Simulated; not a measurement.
# Mg2Na2As2S2Au4, PBE: a self-consistent calculation at fixed positions

Program: an electronic-structure code (development build), plane waves with its own PAW datasets. The cell is a stack of two films. It was generated, and needn't be a real material.

## Input

Lengths are in Å, energies in eV and positions fractional. Keys for the starting density, mixing and convergence are left out.

```yaml
crystal:
  lattice:
    - [4.94097, 0.03539, -0.015802]
    - [0.053363, 7.256965, 0.013812]
    - [-0.028211, 0.016352, 8.675469]
  atoms:
    - { symbol: Mg, position: [0.253016, 0.526908, 0.384097] }
    - { symbol: Mg, position: [0.758551, 0.565729, 0.14166] }
    - { symbol: Na, position: [0.235426, 0.208672, 0.122518] }
    - { symbol: Na, position: [0.71898, 0.913566, 0.358413] }
    - { symbol: As, position: [0.235158, 0.793003, 0.108778] }
    - { symbol: As, position: [0.760972, 0.322214, 0.372881] }
    - { symbol: S, position: [0.533746, 0.034077, 0.65501] }
    - { symbol: S, position: [0.088301, 0.548033, 0.650815] }
    - { symbol: Au, position: [0.788834, 0.314346, 0.63431] }
    - { symbol: Au, position: [0.824551, 0.798271, 0.663587] }
    - { symbol: Au, position: [0.282615, 0.043948, 0.885065] }
    - { symbol: Au, position: [0.277216, 0.520338, 0.885404] }
kpoints:
  mp_grid: { grid: [4, 3, 2], shift: [0.5, 0.0, 0.0] }
magnetization:
  spin_polarized: false
scf:
  occupations: { method: fermi_dirac }
  lower_state_search: "off"
hamiltonian:
  pseudopotentials: { kind: paw }
  xc: pbe
basis:
  ecutwfc: 420
```

## Result

- Free energy: -70934.7774 eV per cell, -5911.2314 eV per atom (its zero depends on the PAW datasets)
- Energy extrapolated to zero smearing: -70934.7219 eV per cell
- Valence electrons: 156
- k-points at the start of the run: 12
- Spin: not polarised

Electrons near each atom are the smooth valence density's integral over a sphere (radii in Å: Mg 1.40, Na 1.40, As 1.40, S 1.32, Au 1.40). The spheres may overlap, only waves up to 11 Å⁻¹ are summed, and the values aren't ionic charges.

| Atom | Electrons |
|---|---|
| Mg 1 | 8.83 |
| Mg 2 | 8.78 |
| Na 3 | 8.46 |
| Na 4 | 8.27 |
| As 5 | 13.89 |
| As 6 | 14.24 |
| S 7 | 5.57 |
| S 8 | 5.82 |
| Au 9 | 18.07 |
| Au 10 | 18.08 |
| Au 11 | 17.83 |
| Au 12 | 17.84 |

Long-wave Fourier components of the smooth valence density, as its integral over the cell times exp(-iG·r), in electrons:

| h k l | d, Å | Re | Im |
|---|---|---|---|
| 0 0 1 | 8.675 | 0.32 | 15.9 |
| 0 1 0 | 7.256 | -12.5 | 0.83 |
| 0 1 1 | 5.577 | 6.90 | 17.4 |
| 0 1 -1 | 5.555 | 6.59 | 4.55 |
| 1 0 0 | 4.941 | 5.94 | -3.13 |
| 0 0 2 | 4.338 | -7.49 | -5.68 |
| 1 0 -1 | 4.305 | -8.47 | -57.6 |
| 1 0 1 | 4.281 | -6.96 | -50.8 |
| 1 1 0 | 4.112 | 0.73 | 2.47 |
| 1 -1 0 | 4.056 | -16.5 | -6.29 |
| 0 1 2 | 3.729 | 12.4 | -7.14 |
| 1 1 -1 | 3.720 | 5.18 | -3.35 |
| 0 1 -2 | 3.717 | -15.0 | -0.78 |
| 1 1 1 | 3.711 | -13.1 | -23.8 |

This state isn't known to be the ground state.
